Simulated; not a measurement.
# PtFeO6, B3LYP: a self-consistent calculation at fixed positions

Program: an electronic-structure code (development build), plane waves with its own PAW datasets. The cell is a known structure type with other elements put in, then strained and with its atoms displaced. It was generated, and needn't be a real material.

## Input

Lengths are in Å, energies in eV and positions fractional. Keys for the starting density, mixing and convergence are left out.

```yaml
crystal:
  lattice:
    - [4.589751, 0.044139, -0.029952]
    - [-2.25665, 3.876763, 0.063437]
    - [-0.05306, -2.547701, 4.042944]
  atoms:
    - { symbol: Pt, position: [0.00954, 0.983581, 0.00148] }
    - { symbol: Fe, position: [0.459815, 0.01814, 0.497023] }
    - { symbol: O, position: [0.22179, 0.890252, 0.768881] }
    - { symbol: O, position: [0.905958, 0.105344, 0.734245] }
    - { symbol: O, position: [0.610572, 0.48592, 0.801739] }
    - { symbol: O, position: [0.810569, 0.152692, 0.270815] }
    - { symbol: O, position: [0.145619, 0.875049, 0.209483] }
    - { symbol: O, position: [0.397222, 0.582696, 0.28491] }
kpoints:
  mp_grid: { grid: [3, 3, 3], shift: [0, 0, 0] }
magnetization:
  spin_polarized: false
scf:
  occupations: { method: fermi_dirac }
hamiltonian:
  pseudopotentials: { kind: paw }
  xc: b3lyp
basis:
  ecutwfc: 420
```

## Result

The hybrid ran on the mesh above. Its free energy and density were then corrected to a 5×5×5 mesh, by adding the change that a BLYP run showed between the two meshes.

- Free energy: -20413.3350 eV per cell, -2551.6669 eV per atom (its zero depends on the PAW datasets)
- Valence electrons: 70
- k-points at the start of the run: 14
- Spin: not polarised

Electrons near each atom are the smooth valence density's integral over a sphere (radii in Å: Pt 1.40, Fe 1.40, O 0.95). The spheres may overlap, only waves up to 11 Å⁻¹ are summed, and the values aren't ionic charges.

| Atom | Electrons |
|---|---|
| Pt 1 | 21.30 |
| Fe 2 | 19.02 |
| O 3 | 6.25 |
| O 4 | 5.84 |
| O 5 | 5.89 |
| O 6 | 5.86 |
| O 7 | 6.47 |
| O 8 | 5.79 |

Long-wave Fourier components of the smooth valence density, as its integral over the cell times exp(-iG·r), in electrons:

| h k l | d, Å | Re | Im |
|---|---|---|---|
| 0 0 1 | 4.074 | 1.25 | -0.32 |
| 1 0 0 | 3.793 | 2.37 | -5.05 |
| 1 -1 0 | 3.760 | 1.77 | -5.66 |
| 0 1 -1 | 3.686 | -2.36 | 3.36 |
| 1 0 -1 | 3.339 | 25.5 | 0.98 |
| 0 1 0 | 3.324 | 27.5 | 1.30 |
| 1 -1 1 | 3.264 | 28.5 | 1.59 |
| 1 -1 -1 | 2.439 | 12.8 | -4.57 |
| 1 0 1 | 2.427 | 15.4 | 1.87 |
| 0 1 -2 | 2.376 | 13.0 | 2.91 |
| 2 -1 0 | 2.294 | 4.73 | 6.01 |
| 1 1 -1 | 2.280 | 12.4 | 1.61 |
| 1 -2 1 | 2.242 | 4.10 | 2.13 |
| 0 1 1 | 2.095 | -0.56 | 3.01 |

This state isn't known to be the ground state.
